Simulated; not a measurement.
# AgNNi3, B3LYP: a self-consistent calculation at fixed positions

Program: an electronic-structure code (development build), plane waves with its own PAW datasets. The cell is a known structure type with other elements put in, at an estimated volume. It was generated, and needn't be a real material.

## Input

Lengths are in Å, energies in eV and positions fractional. Keys for the starting density, mixing and convergence are left out.

```yaml
crystal:
  lattice:
    - [3.918084, 0.0, 0.0]
    - [0.0, 3.918084, 0.0]
    - [0.0, 0.0, 3.918084]
  atoms:
    - { symbol: Ag, position: [0.0, 0.0, 0.0] }
    - { symbol: "N", position: [0.5, 0.5, 0.5] }
    - { symbol: Ni, position: [0.0, 0.5, 0.5], spin: 2.0 }
    - { symbol: Ni, position: [0.5, 0.0, 0.5], spin: 2.0 }
    - { symbol: Ni, position: [0.5, 0.5, 0.0], spin: 2.0 }
kpoints:
  mp_grid: { grid: [5, 5, 5], shift: [0, 0, 0] }
magnetization:
  spin_polarized: true
scf:
  occupations: { method: gaussian, width: 0.1779 }
hamiltonian:
  pseudopotentials: { kind: paw }
  xc: b3lyp
basis:
  ecutwfc: 420
```

## Result

- Free energy: -25525.7871 eV per cell, -5105.1574 eV per atom (its zero depends on the PAW datasets)
- Energy extrapolated to zero smearing: -25525.7871 eV per cell
- Valence electrons: 78
- k-points at the start of the run: 10
- Spin: collinear
- Total spin moment of the cell: about 2.0 μB

Electrons near each atom are the smooth valence density's integral over a sphere (radii in Å: Ag 1.40, N 1.02, Ni 1.38). The spheres may overlap, only waves up to 11 Å⁻¹ are summed, and the values aren't ionic charges. The spin moments are the program's own, from other spheres that don't overlap.

| Atom | Electrons | Spin moment, μB |
|---|---|---|
| Ag 1 | 18.15 | -0.04 |
| N 2 | 5.00 | 0.11 |
| Ni 3 | 17.85 | 0.67 |
| Ni 4 | 17.85 | 0.67 |
| Ni 5 | 17.85 | 0.67 |

Long-wave Fourier components of the smooth valence density, as its integral over the cell times exp(-iG·r), in electrons:

| h k l | d, Å | Re | Im |
|---|---|---|---|
| 0 0 1 | 3.918 | -4.25 | 0.00 |
| 0 1 0 | 3.918 | -4.25 | 0.00 |
| 1 0 0 | 3.918 | -4.24 | 0.00 |
| 0 1 1 | 2.771 | 1.98 | 0.00 |
| 0 1 -1 | 2.771 | 1.85 | 0.00 |
| 1 0 1 | 2.771 | 1.85 | 0.00 |
| 1 0 -1 | 2.771 | 1.98 | 0.00 |
| 1 1 0 | 2.771 | 1.85 | 0.00 |
| 1 -1 0 | 2.771 | 1.98 | 0.00 |
| 1 1 1 | 2.262 | 42.0 | 0.00 |
| 1 1 -1 | 2.262 | 42.0 | 0.00 |
| 1 -1 1 | 2.262 | 42.0 | 0.00 |
| 1 -1 -1 | 2.262 | 42.0 | 0.00 |
| 0 0 2 | 1.959 | 41.2 | 0.00 |

This state isn't known to be the ground state.
